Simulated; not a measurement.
# Li3LaBi2Sn2Ni4Zr2, a composed functional: a self-consistent calculation at fixed positions

Program: an electronic-structure code (development build), plane waves with its own PAW datasets. The cell is a stack of two films. It was generated, and needn't be a real material.

## Input

Lengths are in Å, energies in eV and positions fractional. Keys for the starting density, mixing and convergence are left out.

```yaml
crystal:
  lattice:
    - [4.603042, -0.01618, -0.020033]
    - [-2.315533, 3.969297, 0.064896]
    - [-0.069156, 0.218761, 16.294176]
  atoms:
    - { symbol: Li, position: [0.597663, 0.647848, 0.271433] }
    - { symbol: Li, position: [0.985299, 0.315702, 0.120535] }
    - { symbol: Li, position: [0.289043, 0.996044, 0.182181] }
    - { symbol: La, position: [0.296741, 0.995199, 0.448436] }
    - { symbol: Bi, position: [0.650944, 0.684722, 0.072165] }
    - { symbol: Bi, position: [0.917224, 0.374421, 0.325467] }
    - { symbol: Sn, position: [0.427693, 0.724291, 0.579035] }
    - { symbol: Sn, position: [0.737706, 0.328807, 0.792675] }
    - { symbol: Ni, position: [0.78785, 0.348887, 0.63835] }
    - { symbol: Ni, position: [0.133396, 0.066129, 0.817689] }
    - { symbol: Ni, position: [0.434147, 0.767736, 0.718953] }
    - { symbol: Ni, position: [0.734241, 0.41492, 0.952] }
    - { symbol: Zr, position: [0.082522, 0.047952, 0.67986] }
    - { symbol: Zr, position: [0.470672, 0.720772, 0.910709] }
kpoints:
  mp_grid: { grid: [5, 5, 2], shift: [0.0, 0.0, 0.0] }
magnetization:
  spin_polarized: false
scf:
  occupations: { method: gaussian, width: 0.0206 }
  lower_state_search: "off"
hamiltonian:
  pseudopotentials: { kind: paw }
  xc: { exchange: r2scan, correlation: pbe }
basis:
  ecutwfc: 500
```

## Result

- Free energy: -75544.7594 eV per cell, -5396.0542 eV per atom (its zero depends on the PAW datasets)
- Energy extrapolated to zero smearing: -75544.7589 eV per cell
- Valence electrons: 174
- k-points at the start of the run: 26
- Spin: not polarised

Electrons near each atom are the smooth valence density's integral over a sphere (radii in Å: Li 1.40, La 1.40, Bi 1.40, Sn 1.40, Ni 1.38, Zr 1.40). The spheres may overlap, only waves up to 11 Å⁻¹ are summed, and the values aren't ionic charges.

| Atom | Electrons |
|---|---|
| Li 1 | 2.72 |
| Li 2 | 2.72 |
| Li 3 | 2.42 |
| La 4 | 8.25 |
| Bi 5 | 13.12 |
| Bi 6 | 13.06 |
| Sn 7 | 12.66 |
| Sn 8 | 12.51 |
| Ni 9 | 17.74 |
| Ni 10 | 17.85 |
| Ni 11 | 17.91 |
| Ni 12 | 17.71 |
| Zr 13 | 10.25 |
| Zr 14 | 9.96 |

Long-wave Fourier components of the smooth valence density, as its integral over the cell times exp(-iG·r), in electrons:

| h k l | d, Å | Re | Im |
|---|---|---|---|
| 0 0 1 | 16.289 | 5.29 | 58.7 |
| 0 0 2 | 8.145 | -18.6 | -1.69 |
| 0 0 3 | 5.430 | 23.8 | -2.05 |
| 0 0 4 | 4.072 | -10.5 | -3.08 |
| 1 -1 0 | 3.991 | -19.4 | -2.48 |
| 1 0 0 | 3.968 | -11.2 | 20.1 |
| 0 1 0 | 3.960 | -12.2 | -2.70 |
| 1 -1 -1 | 3.896 | 20.3 | -5.11 |
| 0 1 1 | 3.872 | -8.27 | 11.7 |
| 1 0 1 | 3.861 | -1.35 | 8.56 |
| 1 -1 1 | 3.858 | 22.2 | -17.2 |
| 1 0 -1 | 3.849 | -7.38 | 26.5 |
| 0 1 -1 | 3.824 | -13.0 | -9.26 |
| 1 -1 -2 | 3.614 | -12.8 | -9.88 |

This state isn't known to be the ground state.
